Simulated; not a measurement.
# W4Te8F, PBE: a self-consistent calculation at fixed positions

Program: an electronic-structure code (development build), plane waves with its own PAW datasets. The cell is a crystal's, with a point defect. It was generated, and needn't be a real material.

## Input

Lengths are in Å, energies in eV and positions fractional. Keys for the starting density, mixing and convergence are left out.

```yaml
crystal:
  lattice:
    - [6.421972, 0.097321, 0.066352]
    - [0.05416, 3.651894, 0.050667]
    - [0.148611, 0.203915, 15.019559]
  atoms:
    - { symbol: W, position: [0.555648, 0.010719, 0.998168] }
    - { symbol: W, position: [0.482574, 0.548923, 0.482799] }
    - { symbol: W, position: [0.89575, 0.548121, 0.0081] }
    - { symbol: W, position: [0.074468, 0.995664, 0.49418] }
    - { symbol: Te, position: [0.25601, 0.494405, 0.10276] }
    - { symbol: Te, position: [0.694301, 0.980285, 0.591255] }
    - { symbol: Te, position: [0.397163, 0.028775, 0.364757] }
    - { symbol: Te, position: [0.645716, 0.46172, 0.847045] }
    - { symbol: Te, position: [0.861059, 0.482931, 0.366842] }
    - { symbol: Te, position: [0.187725, 0.043078, 0.863426] }
    - { symbol: Te, position: [0.770983, 0.981675, 0.147677] }
    - { symbol: Te, position: [0.239037, 0.514463, 0.648559] }
    - { symbol: F, position: [0.4304, 0.003566, 0.770465] }
kpoints:
  mp_grid: { grid: [3, 5, 2], shift: [0.5, 0.5, 0.5] }
magnetization:
  spin_polarized: false
scf:
  occupations: { method: fermi_dirac }
  lower_state_search: "off"
hamiltonian:
  pseudopotentials: { kind: paw }
  xc: pbe
total_charge: -1
basis:
  ecutwfc: 420
```

## Result

- Free energy: -98171.3452 eV per cell, -7551.6419 eV per atom (its zero depends on the PAW datasets)
- Energy extrapolated to zero smearing: -98171.2455 eV per cell
- Valence electrons: 192
- k-points at the start of the run: 15
- Spin: not polarised

Electrons near each atom are the smooth valence density's integral over a sphere (radii in Å: W 1.40, Te 1.40, F 0.96). The spheres may overlap, only waves up to 11 Å⁻¹ are summed, and the values aren't ionic charges.

| Atom | Electrons |
|---|---|
| W 1 | 12.22 |
| W 2 | 12.41 |
| W 3 | 12.22 |
| W 4 | 12.07 |
| Te 5 | 14.12 |
| Te 6 | 14.20 |
| Te 7 | 14.33 |
| Te 8 | 14.05 |
| Te 9 | 14.08 |
| Te 10 | 14.02 |
| Te 11 | 14.18 |
| Te 12 | 14.01 |
| F 13 | 6.73 |

Long-wave Fourier components of the smooth valence density, as its integral over the cell times exp(-iG·r), in electrons:

| h k l | d, Å | Re | Im |
|---|---|---|---|
| 0 0 1 | 15.013 | -1.23 | 4.79 |
| 0 0 2 | 7.506 | 34.3 | 6.09 |
| 1 0 0 | 6.419 | -16.8 | 1.40 |
| 1 0 1 | 5.944 | 14.2 | -1.55 |
| 1 0 -1 | 5.861 | -8.86 | 17.8 |
| 0 0 3 | 5.004 | -6.70 | -15.9 |
| 1 0 2 | 4.926 | 3.38 | 0.10 |
| 1 0 -2 | 4.832 | 2.30 | 13.1 |
| 1 0 3 | 3.985 | -9.78 | 4.21 |
| 1 0 -3 | 3.910 | 12.6 | -2.36 |
| 0 0 4 | 3.753 | -35.8 | -16.6 |
| 0 1 0 | 3.650 | 6.36 | -0.50 |
| 0 1 1 | 3.569 | -1.37 | -2.12 |
| 0 1 -1 | 3.525 | -4.85 | -4.73 |

This state isn't known to be the ground state.
